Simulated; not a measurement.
# Zr4O8, a composed functional: a self-consistent calculation at fixed positions

Program: an electronic-structure code (development build), plane waves with its own PAW datasets. The cell matches entry 9007485 of the Crystallography Open Database, at 1.014 times its volume per atom.

## Input

Lengths are in Å, energies in eV and positions fractional. Keys for the starting density, mixing and convergence are left out.

```yaml
crystal:
  lattice:
    - [5.16940623, 0.0, 0.0]
    - [0.0, 5.23220271, 0.0]
    - [-0.85587081, 0.0, 5.26680609]
  atoms:
    - { symbol: Zr, position: [0.2758, 0.0411, 0.2082] }
    - { symbol: Zr, position: [0.7242, 0.5411, 0.2918] }
    - { symbol: Zr, position: [0.7242, 0.9589, 0.7918] }
    - { symbol: Zr, position: [0.2758, 0.4589, 0.7082] }
    - { symbol: O, position: [0.0703, 0.3359, 0.3406] }
    - { symbol: O, position: [0.9297, 0.8359, 0.1594] }
    - { symbol: O, position: [0.9297, 0.6641, 0.6594] }
    - { symbol: O, position: [0.0703, 0.1641, 0.8406] }
    - { symbol: O, position: [0.4423, 0.7549, 0.4789] }
    - { symbol: O, position: [0.5577, 0.2549, 0.0211] }
    - { symbol: O, position: [0.5577, 0.2451, 0.5211] }
    - { symbol: O, position: [0.4423, 0.7451, 0.9789] }
kpoints:
  mp_grid: { grid: [4, 4, 4], shift: [0.0, 0.0, 0.0] }
magnetization:
  spin_polarized: false
scf:
  occupations: { method: fermi_dirac, width: 0.0114 }
  lower_state_search: "off"
hamiltonian:
  pseudopotentials: { kind: paw }
  xc: { exchange: { rpw86: 0.67, b88: 0.33 }, correlation: pbe }
basis:
  ecutwfc: 420
```

## Result

- Free energy: -21454.4781 eV per cell, -1787.8732 eV per atom (its zero depends on the PAW datasets)
- Energy extrapolated to zero smearing: -21454.4781 eV per cell
- Valence electrons: 96
- k-points at the start of the run: 30
- Spin: not polarised

Electrons near each atom are the smooth valence density's integral over a sphere (radii in Å: Zr 1.40, O 0.95). The spheres may overlap, only waves up to 11 Å⁻¹ are summed, and the values aren't ionic charges.

| Atom | Electrons |
|---|---|
| Zr 1 | 10.27 |
| Zr 2 | 10.27 |
| Zr 3 | 10.27 |
| Zr 4 | 10.27 |
| O 5 | 5.80 |
| O 6 | 5.80 |
| O 7 | 5.80 |
| O 8 | 5.80 |
| O 9 | 5.78 |
| O 10 | 5.78 |
| O 11 | 5.78 |
| O 12 | 5.78 |

Long-wave Fourier components of the smooth valence density, as its integral over the cell times exp(-iG·r), in electrons:

| h k l | d, Å | Re | Im |
|---|---|---|---|
| 1 0 0 | 5.103 | -6.28 | 0.00 |
| 0 1 1 | 3.712 | 12.3 | 0.00 |
| 0 1 -1 | 3.712 | 12.3 | 0.00 |
| 1 1 0 | 3.653 | -7.35 | 0.00 |
| 1 -1 0 | 3.653 | 7.35 | 0.00 |
| 1 1 -1 | 3.177 | 23.6 | 0.00 |
| 1 -1 -1 | 3.177 | 23.6 | 0.00 |
| 1 1 1 | 2.852 | -13.0 | 0.00 |
| 1 -1 1 | 2.852 | -13.0 | 0.00 |
| 0 0 2 | 2.633 | -8.32 | 0.00 |
| 0 2 0 | 2.616 | -7.16 | 0.00 |
| 2 0 0 | 2.551 | 4.23 | 0.00 |
| 1 0 -2 | 2.510 | -16.2 | 0.00 |
| 0 1 2 | 2.352 | 5.56 | 0.00 |

This state isn't known to be the ground state.
